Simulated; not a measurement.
# Ge2Lu2Au2, r2SCAN: a self-consistent calculation at fixed positions

Program: an electronic-structure code (development build), plane waves with its own PAW datasets. The cell is a known structure type with other elements put in, at an estimated volume, with no exact symmetry. It was generated, and needn't be a real material.

## Input

Lengths are in Å, energies in eV and positions fractional. Keys for the starting density, mixing and convergence are left out.

```yaml
crystal:
  lattice:
    - [4.41130329, -0.0003429, -0.00205036]
    - [-2.2059493, 3.81806331, 0.00127909]
    - [-0.00333247, 0.00047664, 7.15910275]
  atoms:
    - { symbol: Ge, position: [0.253355, 0.687647, 0.288623] }
    - { symbol: Ge, position: [0.733519, 0.341164, 0.785287] }
    - { symbol: Lu, position: [0.01694, 0.055799, 0.026292] }
    - { symbol: Lu, position: [0.01678, 0.003789, 0.5011] }
    - { symbol: Au, position: [0.346063, 0.710457, 0.733757] }
    - { symbol: Au, position: [0.653001, 0.390538, 0.243758] }
kpoints:
  mp_grid: { grid: [5, 5, 3], shift: [0.0, 0.0, 0.0] }
magnetization:
  spin_polarized: false
scf:
  occupations: { method: fermi_dirac }
  lower_state_search: "off"
hamiltonian:
  pseudopotentials: { kind: paw }
  xc: r2scan
basis:
  ecutwfc: 500
```

## Result

- Free energy: -64423.7713 eV per cell, -10737.2952 eV per atom (its zero depends on the PAW datasets)
- Energy extrapolated to zero smearing: -64423.7518 eV per cell
- Valence electrons: 116
- k-points at the start of the run: 38
- Spin: not polarised

Electrons near each atom are the smooth valence density's integral over a sphere (radii in Å: Ge 1.40, Lu 1.40, Au 1.40). The spheres may overlap, only waves up to 11 Å⁻¹ are summed, and the values aren't ionic charges.

| Atom | Electrons |
|---|---|
| Ge 1 | 13.36 |
| Ge 2 | 13.24 |
| Lu 3 | 22.84 |
| Lu 4 | 22.90 |
| Au 5 | 18.09 |
| Au 6 | 18.13 |

Long-wave Fourier components of the smooth valence density, as the integral over the cell of the density times exp(-iG·r), in electrons:

| h k l | d, Å | Re | Im |
|---|---|---|---|
| 0 0 1 | 7.159 | -1.67 | -3.61 |
| 1 -1 0 | 3.820 | 9.11 | -2.83 |
| 1 0 0 | 3.819 | 21.2 | -4.23 |
| 0 1 0 | 3.818 | 13.1 | -1.48 |
| 0 0 2 | 3.580 | -8.87 | -0.57 |
| 1 -1 -1 | 3.371 | 12.1 | 10.9 |
| 1 0 -1 | 3.371 | -0.68 | 9.95 |
| 1 -1 1 | 3.369 | -10.8 | -6.95 |
| 0 1 1 | 3.369 | -5.57 | -9.19 |
| 1 0 1 | 3.369 | 0.68 | 2.71 |
| 0 1 -1 | 3.369 | 2.13 | -14.1 |
| 1 -1 -2 | 2.613 | 48.1 | 17.4 |
| 1 0 -2 | 2.613 | 44.1 | 0.68 |
| 0 1 2 | 2.611 | 46.3 | -16.8 |

This state isn't known to be the ground state.
